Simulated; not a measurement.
# Ni4B4As2, a composed functional +U: a self-consistent calculation at fixed positions

Program: an electronic-structure code (development build), plane waves with its own PAW datasets. The cell is a known structure type with other elements put in, at an estimated volume. It was generated, and needn't be a real material.

## Input

Lengths are in Å, energies in eV and positions fractional. Keys for the starting density, mixing and convergence are left out.

```yaml
crystal:
  lattice:
    - [4.054837, 2.506372, 0.0]
    - [4.054837, -2.506372, 0.0]
    - [-0.051198, -2.506372, -5.326535]
  atoms:
    - { symbol: Ni, position: [0.522, 0.5345, 0.8001] }
    - { symbol: Ni, position: [0.1654, 0.2781, 0.6999] }
    - { symbol: Ni, position: [0.478, 0.4655, 0.1999] }
    - { symbol: Ni, position: [0.8346, 0.7219, 0.3001] }
    - { symbol: B, position: [0.475, 0.845, 0.978] }
    - { symbol: B, position: [0.677, 0.503, 0.522] }
    - { symbol: B, position: [0.525, 0.155, 0.022] }
    - { symbol: B, position: [0.323, 0.497, 0.478] }
    - { symbol: As, position: [0.8697, 0.8803, 0.75] }
    - { symbol: As, position: [0.1303, 0.1197, 0.25] }
kpoints:
  mp_grid: { grid: [5, 5, 4], shift: [0.5, 0.5, 0.5] }
magnetization:
  spin_polarized: false
scf:
  occupations: { method: fermi_dirac, width: 0.0375 }
  lower_state_search: "off"
hamiltonian:
  pseudopotentials: { kind: paw }
  xc: { exchange: { rpw86: 0.2, b88: 0.8 }, correlation: lda }
  hubbard:
    projectors: all-electron-ortho-atomic
    sites: [{ species: Ni, l: d, u_eff: 2.73 }]
basis:
  ecutwfc: 420
```

## Result

- Free energy: -33978.2148 eV per cell, -3397.8215 eV per atom (its zero depends on the PAW datasets)
- Energy extrapolated to zero smearing: -33978.2062 eV per cell
- Valence electrons: 114
- k-points at the start of the run: 50
- Spin: not polarised

Electrons near each atom are the smooth valence density's integral over a sphere (radii in Å: Ni 1.38, B 1.15, As 1.40). The spheres may overlap, only waves up to 11 Å⁻¹ are summed, and the values aren't ionic charges.

| Atom | Electrons |
|---|---|
| Ni 1 | 18.51 |
| Ni 2 | 18.51 |
| Ni 3 | 18.51 |
| Ni 4 | 18.51 |
| B 5 | 3.34 |
| B 6 | 3.35 |
| B 7 | 3.34 |
| B 8 | 3.35 |
| As 9 | 13.78 |
| As 10 | 13.78 |

Eigenvalues of the Hubbard occupation matrices (for one spin):

- Ni 1 3d: 0.83 0.86 0.90 0.91 0.93
- Ni 2 3d: 0.83 0.86 0.90 0.91 0.94
- Ni 3 3d: 0.83 0.86 0.90 0.91 0.93
- Ni 4 3d: 0.83 0.86 0.90 0.91 0.94

Long-wave Fourier components of the smooth valence density, as its integral over the cell times exp(-iG·r), in electrons:

| h k l | d, Å | Re | Im |
|---|---|---|---|
| 0 1 0 | 3.966 | -19.9 | 0.00 |
| 1 0 -1 | 3.966 | -19.9 | 0.00 |
| 0 1 1 | 3.952 | 4.42 | 0.00 |
| 1 0 0 | 3.952 | -4.42 | 0.00 |
| 1 1 -1 | 3.241 | 15.2 | 0.00 |
| 1 1 1 | 3.211 | 12.3 | 0.00 |
| 0 1 -1 | 2.736 | -8.67 | 0.00 |
| 1 0 -2 | 2.736 | 8.67 | 0.00 |
| 0 1 2 | 2.722 | -9.33 | 0.00 |
| 1 0 1 | 2.722 | -9.33 | 0.00 |
| 0 0 2 | 2.663 | -55.6 | 0.00 |
| 1 -1 -1 | 2.506 | 17.8 | 0.00 |
| 1 2 0 | 2.326 | -35.3 | 0.00 |
| 2 1 -1 | 2.326 | 35.3 | 0.00 |

This state isn't known to be the ground state.
